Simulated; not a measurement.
# K2MnSe2O6, r2SCAN +U: a self-consistent calculation at fixed positions

Program: an electronic-structure code (development build), plane waves with its own PAW datasets. The cell is strained, with displaced atoms. It was generated, and needn't be a real material.

## Input

Lengths are in Å, energies in eV and positions fractional. Keys for the starting density, mixing and convergence are left out.

```yaml
crystal:
  lattice:
    - [2.794512, 4.82483, -0.001394]
    - [-2.796098, 4.825746, 0.000912]
    - [-0.002027, -3.217167, 6.171732]
  atoms:
    - { symbol: K, position: [0.19842, 0.195316, 0.593394] }
    - { symbol: K, position: [0.800143, 0.803725, 0.409568] }
    - { symbol: Mn, position: [0.988786, 0.007426, 0.995282] }
    - { symbol: Se, position: [0.630082, 0.632184, 0.890137] }
    - { symbol: Se, position: [0.380899, 0.363426, 0.113867] }
    - { symbol: O, position: [0.75413, 0.264324, 0.775199] }
    - { symbol: O, position: [0.744757, 0.747467, 0.766251] }
    - { symbol: O, position: [0.267296, 0.749183, 0.770545] }
    - { symbol: O, position: [0.251464, 0.724687, 0.231895] }
    - { symbol: O, position: [0.726175, 0.246526, 0.234882] }
    - { symbol: O, position: [0.254949, 0.260584, 0.234336] }
kpoints:
  mp_grid: { grid: [4, 4, 3], shift: [0.0, 0.0, 0.0] }
magnetization:
  spin_polarized: true
scf:
  occupations: { method: fermi_dirac, width: 0.0158 }
hamiltonian:
  pseudopotentials: { kind: paw }
  xc: r2scan
  hubbard:
    projectors: all-electron-ortho-atomic
    sites: [{ species: Mn, l: d, u_eff: 6.12 }]
basis:
  ecutwfc: 500
```

## Result

- Free energy: -21356.8733 eV per cell, -1941.5339 eV per atom (its zero depends on the PAW datasets)
- Energy extrapolated to zero smearing: -21356.8733 eV per cell
- Valence electrons: 101
- k-points at the start of the run: 26
- Spin: collinear
- Total spin moment of the cell: about 5.0 μB

Electrons near each atom are the smooth valence density's integral over a sphere (radii in Å: K 1.40, Mn 1.40, Se 1.40, O 0.95). The spheres may overlap, only waves up to 11 Å⁻¹ are summed, and the values aren't ionic charges. The spin moments are the program's own, from other spheres that don't overlap.

| Atom | Electrons | Spin moment, μB |
|---|---|---|
| K 1 | 7.85 | 0.00 |
| K 2 | 7.85 | 0.00 |
| Mn 3 | 14.01 | 4.25 |
| Se 4 | 16.66 | 0.00 |
| Se 5 | 17.11 | 0.00 |
| O 6 | 5.76 | 0.01 |
| O 7 | 5.79 | 0.02 |
| O 8 | 5.75 | 0.01 |
| O 9 | 5.76 | 0.01 |
| O 10 | 5.84 | 0.01 |
| O 11 | 5.81 | 0.01 |

Eigenvalues of the Hubbard occupation matrices (spin up; spin down):

- Mn 3 3d: 0.99 0.99 1.00 1.00 1.00; 0.01 0.02 0.02 0.06 0.07

Long-wave Fourier components of the smooth valence density, as its integral over the cell times exp(-iG·r), in electrons:

| h k l | d, Å | Re | Im |
|---|---|---|---|
| 0 0 1 | 6.172 | 26.2 | 0.16 |
| 0 1 0 | 4.682 | -2.11 | -0.84 |
| 1 0 0 | 4.679 | -3.51 | 1.44 |
| 1 1 -1 | 4.669 | -3.24 | 0.18 |
| 1 0 -1 | 4.288 | 10.2 | 0.08 |
| 0 1 -1 | 4.287 | 11.5 | -1.60 |
| 1 1 0 | 4.279 | 10.8 | 1.05 |
| 0 1 1 | 3.346 | -18.5 | 0.16 |
| 1 0 1 | 3.343 | -18.4 | 2.53 |
| 1 1 -2 | 3.341 | -18.5 | -1.83 |
| 0 0 2 | 3.086 | -8.35 | 1.18 |
| 1 0 -2 | 2.941 | 35.4 | 0.28 |
| 0 1 -2 | 2.940 | 35.6 | -0.41 |
| 1 1 1 | 2.938 | 36.7 | 0.15 |

This state isn't known to be the ground state.
